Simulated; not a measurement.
# CuCd, a composed functional: a self-consistent calculation at fixed positions

Program: an electronic-structure code (development build), plane waves with its own PAW datasets. The cell is a known structure type with other elements put in, then strained and with its atoms displaced. It was generated, and needn't be a real material.

## Input

Lengths are in Å, energies in eV and positions fractional. Keys for the starting density, mixing and convergence are left out.

```yaml
crystal:
  lattice:
    - [3.0946, 0.002844, 0.008681]
    - [0.002844, 3.115512, -0.005466]
    - [0.008681, -0.005466, 3.098979]
  atoms:
    - { symbol: Cu, position: [0.011996, 0.95577, 0.924211] }
    - { symbol: Cd, position: [0.48927, 0.493601, 0.478041] }
kpoints:
  mp_grid: { grid: [4, 4, 4], shift: [0, 0, 0] }
magnetization:
  spin_polarized: false
scf:
  occupations: { method: fermi_dirac }
hamiltonian:
  pseudopotentials: { kind: paw }
  xc:
    exchange: pbe
    correlation: pbe
    exx: { coeff: 0.211, omega: 0.206 }
basis:
  ecutwfc: 420
```

## Result

The hybrid ran on the mesh above. Its free energy and density were then corrected to a 6×6×6 mesh, by adding the change that a PBE run showed between the two meshes.

- Free energy: -14881.7190 eV per cell, -7440.8595 eV per atom (its zero depends on the PAW datasets)
- Valence electrons: 39
- k-points at the start of the run: 36
- Spin: not polarised

Electrons near each atom are the smooth valence density's integral over a sphere (radii in Å: Cu 1.40, Cd 1.40). The spheres may overlap, only waves up to 11 Å⁻¹ are summed, and the values aren't ionic charges.

| Atom | Electrons |
|---|---|
| Cu 1 | 18.71 |
| Cd 2 | 18.95 |

Long-wave Fourier components of the smooth valence density, as its integral over the cell times exp(-iG·r), in electrons:

| h k l | d, Å | Re | Im |
|---|---|---|---|
| 0 1 0 | 3.115 | 0.50 | 3.54 |
| 0 0 1 | 3.099 | -0.45 | 4.93 |
| 1 0 0 | 3.095 | 1.07 | -2.05 |
| 0 1 -1 | 2.201 | 22.2 | -3.42 |
| 1 1 0 | 2.198 | 22.2 | 3.57 |
| 1 0 1 | 2.196 | 21.3 | 6.87 |
| 1 -1 0 | 2.193 | 21.7 | -3.95 |
| 0 1 1 | 2.193 | 19.0 | 10.2 |
| 1 0 -1 | 2.184 | 20.5 | -7.11 |
| 1 -1 1 | 1.796 | 2.48 | -0.03 |
| 1 1 1 | 1.794 | 0.38 | 4.61 |
| 1 1 -1 | 1.791 | 2.07 | -2.57 |
| 1 -1 -1 | 1.785 | -0.87 | -6.78 |
| 0 2 0 | 1.558 | 14.0 | 5.29 |

This state isn't known to be the ground state.
